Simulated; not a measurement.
# GaZn2Cl6, r2SCAN: a self-consistent calculation at fixed positions

Program: an electronic-structure code (development build), plane waves with its own PAW datasets. The cell is a known structure type with other elements put in, then strained and with its atoms displaced. It was generated, and needn't be a real material.

## Input

Lengths are in Å, energies in eV and positions fractional. Keys for the starting density, mixing and convergence are left out.

```yaml
crystal:
  lattice:
    - [0.034752, 4.780717, 4.884017]
    - [4.762748, -0.035548, 4.954317]
    - [4.71891, 4.807178, 0.00829]
  atoms:
    - { symbol: Ga, position: [0.028026, 0.9625, 0.994126] }
    - { symbol: Zn, position: [0.28345, 0.265677, 0.22684] }
    - { symbol: Zn, position: [0.702556, 0.821486, 0.739419] }
    - { symbol: Cl, position: [0.754639, 0.249438, 0.245704] }
    - { symbol: Cl, position: [0.224296, 0.74833, 0.262017] }
    - { symbol: Cl, position: [0.283535, 0.760781, 0.696762] }
    - { symbol: Cl, position: [0.789376, 0.196281, 0.745139] }
    - { symbol: Cl, position: [0.212984, 0.245527, 0.801062] }
    - { symbol: Cl, position: [0.721965, 0.750835, 0.222636] }
kpoints:
  mp_grid: { grid: [3, 3, 3], shift: [0.5, 0.0, 0.5] }
magnetization:
  spin_polarized: false
scf:
  occupations: { method: fermi_dirac }
  lower_state_search: "off"
hamiltonian:
  pseudopotentials: { kind: paw }
  xc: r2scan
basis:
  ecutwfc: 500
```

## Result

- Free energy: -16947.7061 eV per cell, -1883.0785 eV per atom (its zero depends on the PAW datasets)
- Energy extrapolated to zero smearing: -16947.6567 eV per cell
- Valence electrons: 79
- k-points at the start of the run: 14
- Spin: not polarised

Electrons near each atom are the smooth valence density's integral over a sphere (radii in Å: Ga 1.40, Zn 1.40, Cl 1.28). The spheres may overlap, only waves up to 11 Å⁻¹ are summed, and the values aren't ionic charges.

| Atom | Electrons |
|---|---|
| Ga 1 | 12.06 |
| Zn 2 | 10.43 |
| Zn 3 | 10.43 |
| Cl 4 | 6.15 |
| Cl 5 | 6.20 |
| Cl 6 | 6.18 |
| Cl 7 | 6.19 |
| Cl 8 | 6.19 |
| Cl 9 | 6.14 |

Long-wave Fourier components of the smooth valence density, as its integral over the cell times exp(-iG·r), in electrons:

| h k l | d, Å | Re | Im |
|---|---|---|---|
| 0 1 0 | 5.617 | 16.9 | 1.89 |
| 1 1 1 | 5.563 | 9.27 | 0.66 |
| 0 0 1 | 5.549 | 12.5 | -0.05 |
| 1 0 0 | 5.510 | 7.44 | -2.04 |
| 1 1 0 | 4.914 | 2.31 | 2.70 |
| 1 0 1 | 4.811 | 2.09 | -1.71 |
| 0 1 1 | 4.723 | 1.44 | 5.53 |
| 0 1 -1 | 3.460 | 17.5 | -8.64 |
| 1 2 1 | 3.433 | 16.5 | -2.64 |
| 2 1 1 | 3.416 | 18.7 | -6.19 |
| 1 0 -1 | 3.378 | 18.7 | -3.01 |
| 1 -1 0 | 3.373 | 16.3 | 5.05 |
| 1 1 2 | 3.368 | 18.2 | -0.95 |
| 1 2 0 | 2.971 | 8.60 | 3.31 |

This state isn't known to be the ground state.
